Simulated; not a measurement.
# Si2Pt6Na2, a composed functional: a self-consistent calculation at fixed positions

Program: an electronic-structure code (development build), plane waves with its own PAW datasets. The cell is a known structure type with other elements put in, then strained and with its atoms displaced. It was generated, and needn't be a real material.

## Input

Lengths are in Å, energies in eV and positions fractional. Keys for the starting density, mixing and convergence are left out.

```yaml
crystal:
  lattice:
    - [3.136913, 5.057418, 0.045757]
    - [-2.914518, 4.929018, -0.045014]
    - [0.090067, 0.000426, 5.56828]
  atoms:
    - { symbol: Si, position: [0.342825, 0.31862, 0.517744] }
    - { symbol: Si, position: [0.683067, 0.654638, 0.478785] }
    - { symbol: Pt, position: [0.500029, 0.486055, 0.235452] }
    - { symbol: Pt, position: [0.493387, 0.009006, 0.250281] }
    - { symbol: Pt, position: [0.992956, 0.501355, 0.242997] }
    - { symbol: Pt, position: [0.007667, 0.500743, 0.742039] }
    - { symbol: Pt, position: [0.473006, 0.005174, 0.753027] }
    - { symbol: Pt, position: [0.506502, 0.487611, 0.73827] }
    - { symbol: Na, position: [0.986019, 0.997925, 0.016524] }
    - { symbol: Na, position: [0.990602, 0.010106, 0.504724] }
kpoints:
  mp_grid: { grid: [4, 4, 3], shift: [0.0, 0.0, 0.5] }
magnetization:
  spin_polarized: false
scf:
  occupations: { method: fermi_dirac }
  lower_state_search: "off"
hamiltonian:
  pseudopotentials: { kind: paw }
  xc: { exchange: { rpw86: 0.81, rpbe: 0.19 }, correlation: lda }
basis:
  ecutwfc: 420
```

## Result

- Free energy: -80415.8613 eV per cell, -8041.5861 eV per atom (its zero depends on the PAW datasets)
- Energy extrapolated to zero smearing: -80415.8158 eV per cell
- Valence electrons: 134
- k-points at the start of the run: 26
- Spin: not polarised

Electrons near each atom are the smooth valence density's integral over a sphere (radii in Å: Si 1.40, Pt 1.40, Na 1.40). The spheres may overlap, only waves up to 11 Å⁻¹ are summed, and the values aren't ionic charges.

| Atom | Electrons |
|---|---|
| Si 1 | 6.16 |
| Si 2 | 5.50 |
| Pt 3 | 17.28 |
| Pt 4 | 17.36 |
| Pt 5 | 17.30 |
| Pt 6 | 17.32 |
| Pt 7 | 17.33 |
| Pt 8 | 17.40 |
| Na 9 | 8.31 |
| Na 10 | 8.31 |

Long-wave Fourier components of the smooth valence density, as its integral over the cell times exp(-iG·r), in electrons:

| h k l | d, Å | Re | Im |
|---|---|---|---|
| 0 0 1 | 5.566 | -5.15 | -0.64 |
| 1 0 0 | 5.273 | -16.9 | -1.25 |
| 0 1 0 | 5.074 | -16.7 | -4.23 |
| 1 1 0 | 4.990 | -16.8 | 1.05 |
| 1 0 1 | 3.880 | 4.19 | -0.32 |
| 0 1 -1 | 3.800 | 1.87 | 1.18 |
| 1 0 -1 | 3.778 | -1.58 | 0.45 |
| 1 1 -1 | 3.717 | 0.84 | 1.05 |
| 1 1 1 | 3.714 | 3.08 | 0.40 |
| 0 1 1 | 3.701 | 1.92 | 0.20 |
| 1 -1 0 | 3.022 | -6.48 | -4.79 |
| 2 1 0 | 2.969 | -6.91 | 4.22 |
| 1 2 0 | 2.862 | -5.85 | -3.18 |
| 0 0 2 | 2.783 | -45.8 | -6.52 |

This state isn't known to be the ground state.
